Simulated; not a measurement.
# BO4GeHf, a composed functional: a self-consistent calculation at fixed positions

Program: an electronic-structure code (development build), plane waves with its own PAW datasets. The cell is a known structure type with other elements put in, at an estimated volume. It was generated, and needn't be a real material.

## Input

Lengths are in Å, energies in eV and positions fractional. Keys for the starting density, mixing and convergence are left out.

```yaml
crystal:
  lattice:
    - [0.0, 4.705883, 0.0]
    - [4.705883, 0.0, 0.0]
    - [2.352941, 2.352941, -3.607084]
  atoms:
    - { symbol: B, position: [0.75, 0.25, 0.5] }
    - { symbol: O, position: [0.4177, 0.3012, 0.7358] }
    - { symbol: O, position: [0.6988, 0.1535, 0.2642] }
    - { symbol: O, position: [0.8465, 0.963, 0.7358] }
    - { symbol: O, position: [0.037, 0.5823, 0.2642] }
    - { symbol: Ge, position: [0.0, 0.0, 0.0] }
    - { symbol: Hf, position: [0.5, 0.5, 0.0] }
kpoints:
  mp_grid: { grid: [5, 5, 5], shift: [0.0, 0.0, 0.0] }
magnetization:
  spin_polarized: false
scf:
  occupations: { method: fermi_dirac }
  lower_state_search: "off"
hamiltonian:
  pseudopotentials: { kind: paw }
  xc: { exchange: { rpw86: 0.12, rpbe: 0.88 }, correlation: lda }
total_charge: -1
basis:
  ecutwfc: 420
```

## Result

- Free energy: -22618.9724 eV per cell, -3231.2818 eV per atom (its zero depends on the PAW datasets)
- Energy extrapolated to zero smearing: -22618.8648 eV per cell
- Valence electrons: 68
- k-points at the start of the run: 21
- Spin: not polarised

Electrons near each atom are the smooth valence density's integral over a sphere (radii in Å: B 1.15, O 0.95, Ge 1.40, Hf 1.40). The spheres may overlap, only waves up to 11 Å⁻¹ are summed, and the values aren't ionic charges.

| Atom | Electrons |
|---|---|
| B 1 | 4.37 |
| O 2 | 5.97 |
| O 3 | 5.97 |
| O 4 | 5.97 |
| O 5 | 5.97 |
| Ge 6 | 14.60 |
| Hf 7 | 24.62 |

Long-wave Fourier components of the smooth valence density, as its integral over the cell times exp(-iG·r), in electrons:

| h k l | d, Å | Re | Im |
|---|---|---|---|
| 0 1 0 | 3.941 | -7.45 | -7.03 |
| 0 1 1 | 3.941 | -7.45 | 7.03 |
| 1 0 0 | 3.941 | -7.45 | 7.03 |
| 1 0 1 | 3.941 | -7.45 | -7.03 |
| 0 0 1 | 3.607 | 26.5 | 0.00 |
| 1 1 1 | 3.328 | 25.5 | 0.00 |
| 1 -1 0 | 3.328 | 25.5 | 0.00 |
| 1 1 0 | 2.446 | 24.5 | 13.2 |
| 1 1 2 | 2.446 | 24.5 | -13.2 |
| 1 -1 1 | 2.446 | 24.5 | 13.2 |
| 1 -1 -1 | 2.446 | 24.5 | -13.2 |
| 0 2 1 | 2.353 | 12.9 | 0.00 |
| 2 0 1 | 2.353 | 12.9 | 0.00 |
| 0 1 2 | 2.141 | -6.87 | 2.44 |

This state isn't known to be the ground state.
